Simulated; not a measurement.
# H3PdLa2, PBE: a self-consistent calculation at fixed positions

Program: an electronic-structure code (development build), plane waves with its own PAW datasets. The cell is a known structure type with other elements put in, at an estimated volume. It was generated, and needn't be a real material.

## Input

Lengths are in Å, energies in eV and positions fractional. Keys for the starting density, mixing and convergence are left out.

```yaml
crystal:
  lattice:
    - [0.0, 3.453336, 0.0]
    - [3.888541, 0.0, 0.0]
    - [1.94427, 1.726668, -6.268015]
  atoms:
    - { symbol: H, position: [0.0, 0.5, 0.0] }
    - { symbol: Pd, position: [0.0, 0.0, 0.0] }
    - { symbol: H, position: [0.161, 0.161, 0.678] }
    - { symbol: H, position: [0.839, 0.839, 0.322] }
    - { symbol: La, position: [0.353, 0.353, 0.294] }
    - { symbol: La, position: [0.647, 0.647, 0.706] }
kpoints:
  mp_grid: { grid: [5, 5, 3], shift: [0.5, 0.5, 0.5] }
magnetization:
  spin_polarized: false
scf:
  occupations: { method: fermi_dirac }
  lower_state_search: "off"
hamiltonian:
  pseudopotentials: { kind: paw }
  xc: pbe
basis:
  ecutwfc: 420
```

## Result

- Free energy: -19523.2195 eV per cell, -3253.8699 eV per atom (its zero depends on the PAW datasets)
- Energy extrapolated to zero smearing: -19523.1739 eV per cell
- Valence electrons: 43
- k-points at the start of the run: 38
- Spin: not polarised

Electrons near each atom are the smooth valence density's integral over a sphere (radii in Å: H 0.66, Pd 1.40, La 1.40). The spheres may overlap, only waves up to 11 Å⁻¹ are summed, and the values aren't ionic charges.

| Atom | Electrons |
|---|---|
| H 1 | 0.67 |
| Pd 2 | 17.42 |
| H 3 | 0.65 |
| H 4 | 0.65 |
| La 5 | 8.33 |
| La 6 | 8.33 |

Long-wave Fourier components of the smooth valence density, as its integral over the cell times exp(-iG·r), in electrons:

| h k l | d, Å | Re | Im |
|---|---|---|---|
| 0 0 1 | 6.268 | 11.7 | 0.00 |
| 0 1 0 | 3.714 | 6.96 | 0.00 |
| 0 1 1 | 3.714 | 6.96 | 0.00 |
| 1 0 0 | 3.329 | 8.38 | 0.00 |
| 1 0 1 | 3.329 | 8.38 | 0.00 |
| 0 0 2 | 3.134 | 4.69 | 0.00 |
| 0 1 2 | 2.847 | 16.0 | 0.00 |
| 0 1 -1 | 2.847 | 16.0 | 0.00 |
| 1 0 2 | 2.662 | 15.7 | 0.00 |
| 1 0 -1 | 2.662 | 15.7 | 0.00 |
| 1 1 1 | 2.582 | 16.7 | 0.00 |
| 1 -1 0 | 2.582 | 16.7 | 0.00 |
| 1 1 0 | 2.388 | 6.92 | 0.00 |
| 1 1 2 | 2.388 | 6.93 | 0.00 |

This state isn't known to be the ground state.
